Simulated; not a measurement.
# K2Au2Li2, r2SCAN: a self-consistent calculation at fixed positions

Program: an electronic-structure code (development build), plane waves with its own PAW datasets. The cell is a known structure type with other elements put in, then strained and with its atoms displaced. It was generated, and needn't be a real material.

## Input

Lengths are in Å, energies in eV and positions fractional. Keys for the starting density, mixing and convergence are left out.

```yaml
crystal:
  lattice:
    - [2.896746, 3.587515, 0.018601]
    - [3.083187, -3.737238, -0.040338]
    - [0.022482, -0.048954, -6.453672]
  atoms:
    - { symbol: K, position: [0.355922, 0.635938, 0.74341] }
    - { symbol: K, position: [0.635642, 0.385237, 0.254552] }
    - { symbol: Au, position: [0.001837, 0.998361, 0.996411] }
    - { symbol: Au, position: [0.00215, 0.006074, 0.489586] }
    - { symbol: Li, position: [0.789285, 0.198064, 0.764711] }
    - { symbol: Li, position: [0.209872, 0.788122, 0.254289] }
kpoints:
  mp_grid: { grid: [4, 4, 3], shift: [0.5, 0.0, 0.0] }
magnetization:
  spin_polarized: false
scf:
  occupations: { method: methfessel_paxton, width: 0.2513 }
  lower_state_search: "off"
hamiltonian:
  pseudopotentials: { kind: paw }
  xc: r2scan
basis:
  ecutwfc: 500
```

## Result

- Free energy: -29821.5863 eV per cell, -4970.2644 eV per atom (its zero depends on the PAW datasets)
- Energy extrapolated to zero smearing: -29821.5872 eV per cell
- Valence electrons: 62
- k-points at the start of the run: 24
- Spin: not polarised

Electrons near each atom are the smooth valence density's integral over a sphere (radii in Å: K 1.40, Au 1.40, Li 1.40). The spheres may overlap, only waves up to 11 Å⁻¹ are summed, and the values aren't ionic charges.

| Atom | Electrons |
|---|---|
| K 1 | 7.90 |
| K 2 | 7.90 |
| Au 3 | 17.93 |
| Au 4 | 17.92 |
| Li 5 | 3.36 |
| Li 6 | 3.27 |

Long-wave Fourier components of the smooth valence density, as its integral over the cell times exp(-iG·r), in electrons:

| h k l | d, Å | Re | Im |
|---|---|---|---|
| 0 0 1 | 6.453 | -0.33 | -0.74 |
| 0 1 0 | 4.746 | 23.1 | 0.26 |
| 1 0 0 | 4.518 | 23.3 | -0.60 |
| 0 1 1 | 3.851 | -4.34 | 0.50 |
| 0 1 -1 | 3.796 | 5.05 | 0.22 |
| 1 0 -1 | 3.709 | -4.94 | 0.69 |
| 1 0 1 | 3.693 | 5.56 | -0.01 |
| 1 -1 0 | 3.659 | 22.9 | 0.06 |
| 0 0 2 | 3.227 | 10.6 | 2.52 |
| 1 -1 -1 | 3.204 | 12.5 | 0.93 |
| 1 -1 1 | 3.162 | -12.4 | -1.88 |
| 1 1 0 | 2.987 | 36.8 | -0.84 |
| 1 1 1 | 2.717 | -1.17 | 0.13 |
| 1 1 -1 | 2.704 | 0.82 | 0.98 |

This state isn't known to be the ground state.
